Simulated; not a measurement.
# PC2NH8, PBE: a self-consistent calculation at fixed positions

Program: an electronic-structure code (development build), plane waves with its own PAW datasets. The system is an isolated atom, molecule or cluster in a periodic box.

## Input

Lengths are in Å, energies in eV and positions fractional. Keys for the starting density, mixing and convergence are left out.

```yaml
crystal:
  lattice:
    - [12.472181, 0.0, 0.0]
    - [0.0, 12.176991, 0.0]
    - [0.0, 0.0, 12.311853]
  atoms:
    - { symbol: P, position: [0.562782516, 0.590355336, 0.482079713] }
    - { symbol: C, position: [0.458433057, 0.48996696, 0.516190941] }
    - { symbol: C, position: [0.409554397, 0.447913912, 0.404657076] }
    - { symbol: "N", position: [0.504030497, 0.392007165, 0.575113274] }
    - { symbol: H, position: [0.567505561, 0.636550038, 0.595677131] }
    - { symbol: H, position: [0.645152132, 0.519417503, 0.494094645] }
    - { symbol: H, position: [0.394292856, 0.52054862, 0.560864872] }
    - { symbol: H, position: [0.374640525, 0.522259684, 0.367308142] }
    - { symbol: H, position: [0.354847868, 0.384548572, 0.414536713] }
    - { symbol: H, position: [0.472473947, 0.4167911, 0.359468795] }
    - { symbol: H, position: [0.567435846, 0.363449962, 0.523307709] }
    - { symbol: H, position: [0.541879836, 0.420794509, 0.640531205] }
kpoints:
  mp_grid: { grid: [1, 1, 1], shift: [0.0, 0.0, 0.0] }
magnetization:
  spin_polarized: false
scf:
  occupations: { method: gaussian, width: 0.0642 }
  lower_state_search: "off"
hamiltonian:
  pseudopotentials: { kind: paw }
  xc: pbe
basis:
  ecutwfc: 420
```

## Result

- Free energy: -1769.1077 eV per cell, -147.4256 eV per atom (its zero depends on the PAW datasets)
- Energy extrapolated to zero smearing: -1769.1077 eV per cell
- Valence electrons: 26
- k-points at the start of the run: 1
- Spin: not polarised

Electrons near each atom are the smooth valence density's integral over a sphere (radii in Å: P 1.39, C 1.06, N 1.02, H 0.66). The spheres may overlap, only waves up to 11 Å⁻¹ are summed, and the values aren't ionic charges.

| Atom | Electrons |
|---|---|
| P 1 | 5.15 |
| C 2 | 4.56 |
| C 3 | 4.68 |
| N 4 | 5.38 |
| H 5 | 0.68 |
| H 6 | 0.80 |
| H 7 | 0.95 |
| H 8 | 0.86 |
| H 9 | 0.94 |
| H 10 | 0.95 |
| H 11 | 0.88 |
| H 12 | 1.01 |

Long-wave Fourier components of the smooth valence density, as its integral over the cell times exp(-iG·r), in electrons:

| h k l | d, Å | Re | Im |
|---|---|---|---|
| 1 0 0 | 12.472 | -22.6 | -1.60 |
| 0 0 1 | 12.312 | -22.4 | -0.31 |
| 0 1 0 | 12.177 | -21.8 | -3.23 |
| 1 0 1 | 8.762 | 17.4 | 0.65 |
| 1 0 -1 | 8.762 | 21.6 | 1.34 |
| 1 1 0 | 8.713 | 16.8 | 4.92 |
| 1 -1 0 | 8.713 | 20.9 | -1.21 |
| 0 1 1 | 8.658 | 19.3 | 3.14 |
| 0 1 -1 | 8.658 | 18.3 | 1.77 |
| 1 1 1 | 7.112 | -13.4 | -3.00 |
| 1 1 -1 | 7.112 | -15.6 | -4.22 |
| 1 -1 1 | 7.112 | -15.6 | 0.29 |
| 1 -1 -1 | 7.112 | -20.6 | 1.88 |
| 2 0 0 | 6.236 | 14.5 | 2.33 |

This state isn't known to be the ground state.
